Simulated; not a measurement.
# LaAs, PBE: a self-consistent calculation at fixed positions

Program: an electronic-structure code (development build), plane waves with its own PAW datasets. The cell is a known structure type with other elements put in, at an estimated volume. It was generated, and needn't be a real material.

## Input

Lengths are in Å, energies in eV and positions fractional. Keys for the starting density, mixing and convergence are left out.

```yaml
crystal:
  lattice:
    - [0.0, 3.016213, 3.016213]
    - [3.016213, 0.0, 3.016213]
    - [3.016213, 3.016213, 0.0]
  atoms:
    - { symbol: La, position: [0.0, 0.0, 0.0] }
    - { symbol: As, position: [0.5, 0.5, 0.5] }
kpoints:
  mp_grid: { grid: [5, 5, 5], shift: [0.0, 0.0, 0.0] }
magnetization:
  spin_polarized: false
scf:
  occupations: { method: fermi_dirac }
  lower_state_search: "off"
hamiltonian:
  pseudopotentials: { kind: paw }
  xc: pbe
basis:
  ecutwfc: 420
```

## Result

- Free energy: -11109.2712 eV per cell, -5554.6356 eV per atom (its zero depends on the PAW datasets)
- Energy extrapolated to zero smearing: -11109.2609 eV per cell
- Valence electrons: 26
- k-points at the start of the run: 10
- Spin: not polarised

Electrons near each atom are the smooth valence density's integral over a sphere (radii in Å: La 1.40, As 1.40). The spheres may overlap, only waves up to 11 Å⁻¹ are summed, and the values aren't ionic charges.

| Atom | Electrons |
|---|---|
| La 1 | 8.23 |
| As 2 | 14.24 |

Long-wave Fourier components of the smooth valence density, as its integral over the cell times exp(-iG·r), in electrons:

| h k l | d, Å | Re | Im |
|---|---|---|---|
| 0 1 0 | 3.483 | -6.09 | 0.00 |
| 1 0 0 | 3.483 | -6.09 | 0.00 |
| 1 1 1 | 3.483 | -6.09 | 0.00 |
| 0 0 1 | 3.483 | -6.09 | 0.00 |
| 0 1 1 | 3.016 | 14.2 | 0.00 |
| 1 0 1 | 3.016 | 14.2 | 0.00 |
| 1 1 0 | 3.016 | 14.2 | 0.00 |
| 1 2 1 | 2.133 | 9.37 | 0.00 |
| 2 1 1 | 2.133 | 9.37 | 0.00 |
| 0 1 -1 | 2.133 | 9.37 | 0.00 |
| 1 0 -1 | 2.133 | 9.37 | 0.00 |
| 1 1 2 | 2.133 | 9.37 | 0.00 |
| 1 -1 0 | 2.133 | 9.37 | 0.00 |
| 0 2 1 | 1.819 | -5.44 | 0.00 |

This state isn't known to be the ground state.
